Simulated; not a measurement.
# Ca4Mn2P4, r2SCAN: a self-consistent calculation at fixed positions

Program: an electronic-structure code (development build), plane waves with its own PAW datasets. The cell is a known structure type with other elements put in, at an estimated volume. It was generated, and needn't be a real material.

## Input

Lengths are in Å, energies in eV and positions fractional. Keys for the starting density, mixing and convergence are left out.

```yaml
crystal:
  lattice:
    - [4.06921, 0.0, 0.0]
    - [2.034605, -7.796755, 0.0]
    - [0.0, 0.0, -6.833189]
  atoms:
    - { symbol: Ca, position: [0.2991, 0.4018, 0.42792] }
    - { symbol: Ca, position: [0.7009, 0.5982, 0.92792] }
    - { symbol: Ca, position: [0.46511, 0.06978, 0.76894] }
    - { symbol: Ca, position: [0.53489, 0.93022, 0.26894] }
    - { symbol: Mn, position: [0.09901, 0.80198, 0.60833] }
    - { symbol: Mn, position: [0.90099, 0.19802, 0.10833] }
    - { symbol: P, position: [0.06242, 0.87516, 0.97878] }
    - { symbol: P, position: [0.93758, 0.12484, 0.47878] }
    - { symbol: P, position: [0.32034, 0.35932, 0.0047] }
    - { symbol: P, position: [0.67966, 0.64068, 0.5047] }
kpoints:
  mp_grid: { grid: [5, 3, 3], shift: [0.5, 0.5, 0.5] }
magnetization:
  spin_polarized: false
scf:
  occupations: { method: gaussian, width: 0.0288 }
  lower_state_search: "off"
hamiltonian:
  pseudopotentials: { kind: paw }
  xc: r2scan
basis:
  ecutwfc: 500
```

## Result

- Free energy: -18137.1194 eV per cell, -1813.7119 eV per atom (its zero depends on the PAW datasets)
- Energy extrapolated to zero smearing: -18137.1176 eV per cell
- Valence electrons: 90
- k-points at the start of the run: 16
- Spin: not polarised

Electrons near each atom are the smooth valence density's integral over a sphere (radii in Å: Ca 1.40, Mn 1.40, P 1.39). The spheres may overlap, only waves up to 11 Å⁻¹ are summed, and the values aren't ionic charges.

| Atom | Electrons |
|---|---|
| Ca 1 | 8.46 |
| Ca 2 | 8.46 |
| Ca 3 | 8.55 |
| Ca 4 | 8.55 |
| Mn 5 | 14.28 |
| Mn 6 | 14.28 |
| P 7 | 4.54 |
| P 8 | 4.54 |
| P 9 | 4.56 |
| P 10 | 4.56 |

Long-wave Fourier components of the smooth valence density, as its integral over the cell times exp(-iG·r), in electrons:

| h k l | d, Å | Re | Im |
|---|---|---|---|
| 0 1 0 | 7.797 | 11.4 | 0.00 |
| 0 1 1 | 5.139 | -13.8 | -12.3 |
| 0 1 -1 | 5.139 | 13.8 | -12.3 |
| 1 0 0 | 3.937 | 4.81 | 0.00 |
| 1 1 0 | 3.937 | 4.81 | 0.00 |
| 0 2 0 | 3.898 | -6.80 | 0.00 |
| 0 0 2 | 3.417 | 9.54 | -8.17 |
| 1 0 1 | 3.412 | 5.75 | 14.3 |
| 1 0 -1 | 3.412 | -5.75 | 14.3 |
| 1 1 1 | 3.412 | -5.74 | -14.3 |
| 1 1 -1 | 3.412 | 5.74 | -14.3 |
| 0 2 1 | 3.386 | 5.52 | -12.9 |
| 0 2 -1 | 3.386 | -5.52 | -12.9 |
| 1 2 0 | 3.204 | -0.58 | 0.00 |

This state isn't known to be the ground state.
